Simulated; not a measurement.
# Lu2H4, a composed functional: a self-consistent calculation at fixed positions

Program: an electronic-structure code (development build), plane waves with its own PAW datasets. The cell is strained, with displaced atoms. It was generated, and needn't be a real material.

## Input

Lengths are in Å, energies in eV and positions fractional. Keys for the starting density, mixing and convergence are left out.

```yaml
crystal:
  lattice:
    - [-2.647602, 0.050309, 2.508566]
    - [2.55878, 0.012581, 2.419744]
    - [-0.037728, 5.016497, 0.06289]
  atoms:
    - { symbol: Lu, position: [0.963084, 0.047696, 0.041503] }
    - { symbol: Lu, position: [0.515838, 0.523077, 0.49543] }
    - { symbol: H, position: [0.900049, 0.540073, 0.283202] }
    - { symbol: H, position: [0.559758, 0.009773, 0.772667] }
    - { symbol: H, position: [0.076477, 0.542478, 0.734601] }
    - { symbol: H, position: [0.498129, 0.040177, 0.222265] }
kpoints:
  mp_grid: { grid: [3, 4, 2], shift: [0, 0, 0] }
magnetization:
  spin_polarized: false
scf:
  occupations: { method: fermi_dirac, width: 0.0271 }
hamiltonian:
  pseudopotentials: { kind: paw }
  xc: { preset: r2scan0, exx: 0.395 }
basis:
  ecutwfc: 500
```

## Result

The hybrid ran on the mesh above. Its free energy and density were then corrected to a 5×5×4 mesh, by adding the change that an r2SCAN run showed between the two meshes.

- Free energy: -29539.8184 eV per cell, -4923.3031 eV per atom (its zero depends on the PAW datasets)
- Valence electrons: 54
- k-points at the start of the run: 14
- Spin: not polarised

Electrons near each atom are the smooth valence density's integral over a sphere (radii in Å: Lu 1.40, H 0.66). The spheres may overlap, only waves up to 11 Å⁻¹ are summed, and the values aren't ionic charges.

| Atom | Electrons |
|---|---|
| Lu 1 | 22.95 |
| Lu 2 | 23.01 |
| H 3 | 0.79 |
| H 4 | 0.70 |
| H 5 | 0.70 |
| H 6 | 0.75 |

Long-wave Fourier components of the smooth valence density, as its integral over the cell times exp(-iG·r), in electrons:

| h k l | d, Å | Re | Im |
|---|---|---|---|
| 0 0 1 | 5.015 | -0.71 | -6.08 |
| 1 0 0 | 3.641 | -0.62 | 6.72 |
| 0 1 0 | 3.516 | -0.63 | -2.67 |
| 1 0 1 | 2.987 | 34.3 | -1.62 |
| 1 0 -1 | 2.907 | 30.5 | 5.67 |
| 0 1 1 | 2.890 | 31.1 | -10.9 |
| 0 1 -1 | 2.868 | 33.7 | -3.65 |
| 1 -1 0 | 2.602 | 26.9 | 8.37 |
| 0 0 2 | 2.507 | 26.1 | -6.67 |
| 1 1 0 | 2.462 | 27.5 | -4.05 |
| 1 -1 1 | 2.323 | -1.50 | 2.64 |
| 1 -1 -1 | 2.296 | -3.31 | 10.2 |
| 1 1 1 | 2.232 | -1.19 | -1.30 |
| 1 1 -1 | 2.189 | 0.96 | 6.21 |

This state isn't known to be the ground state.
